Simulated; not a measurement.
# SnSe4Cu2HgS, r2SCAN: a self-consistent calculation at fixed positions

Program: an electronic-structure code (development build), plane waves with its own PAW datasets. The cell is a crystal's, with a point defect. It was generated, and needn't be a real material.

## Input

Lengths are in Å, energies in eV and positions fractional. Keys for the starting density, mixing and convergence are left out.

```yaml
crystal:
  lattice:
    - [0.009378, 6.211704, -0.011941]
    - [6.183178, 0.009378, -0.01016]
    - [3.10623, 3.122237, -6.055014]
  atoms:
    - { symbol: Sn, position: [0.514945, 0.50966, 0.001921] }
    - { symbol: Se, position: [0.411756, 0.407614, 0.716963] }
    - { symbol: Se, position: [0.610297, 0.121208, 0.277032] }
    - { symbol: Se, position: [0.863089, 0.888623, 0.71813] }
    - { symbol: Se, position: [0.111237, 0.587493, 0.290188] }
    - { symbol: Cu, position: [0.755341, 0.252759, 0.532467] }
    - { symbol: Cu, position: [0.225191, 0.718186, 0.535584] }
    - { symbol: Hg, position: [0.997581, 0.003583, 0.983786] }
    - { symbol: S, position: [0.996195, 0.578769, 0.987069] }
kpoints:
  mp_grid: { grid: [3, 4, 3], shift: [0.0, 0.0, 0.0] }
magnetization:
  spin_polarized: false
scf:
  occupations: { method: fermi_dirac }
  lower_state_search: "off"
hamiltonian:
  pseudopotentials: { kind: paw }
  xc: r2scan
basis:
  ecutwfc: 500
```

## Result

- Free energy: -55946.1166 eV per cell, -6216.2352 eV per atom (its zero depends on the PAW datasets)
- Energy extrapolated to zero smearing: -55946.0560 eV per cell
- Valence electrons: 142
- k-points at the start of the run: 19
- Spin: not polarised

Electrons near each atom are the smooth valence density's integral over a sphere (radii in Å: Sn 1.40, Se 1.40, Cu 1.40, Hg 1.40, S 1.32). The spheres may overlap, only waves up to 11 Å⁻¹ are summed, and the values aren't ionic charges.

| Atom | Electrons |
|---|---|
| Sn 1 | 12.10 |
| Se 2 | 14.98 |
| Se 3 | 14.87 |
| Se 4 | 15.10 |
| Se 5 | 14.97 |
| Cu 6 | 18.42 |
| Cu 7 | 18.26 |
| Hg 8 | 18.46 |
| S 9 | 5.21 |

Long-wave Fourier components of the smooth valence density, as its integral over the cell times exp(-iG·r), in electrons:

| h k l | d, Å | Re | Im |
|---|---|---|---|
| 0 0 1 | 6.044 | -12.1 | 9.51 |
| 1 0 1 | 5.534 | 4.12 | 1.81 |
| 1 0 0 | 5.516 | 10.8 | 4.81 |
| 0 1 1 | 5.512 | 2.57 | 3.83 |
| 0 1 0 | 5.497 | -4.97 | 1.15 |
| 1 1 1 | 4.389 | -9.75 | 4.04 |
| 1 -1 0 | 4.376 | -10.5 | 2.03 |
| 1 1 2 | 3.560 | 48.6 | -52.7 |
| 1 -1 1 | 3.545 | 49.9 | 38.0 |
| 1 -1 -1 | 3.544 | 51.6 | -44.0 |
| 1 1 0 | 3.543 | 50.3 | 50.6 |
| 1 0 2 | 3.386 | 14.8 | 3.18 |
| 0 1 2 | 3.381 | 0.64 | 4.81 |
| 1 0 -1 | 3.374 | 7.16 | 0.69 |

This state isn't known to be the ground state.
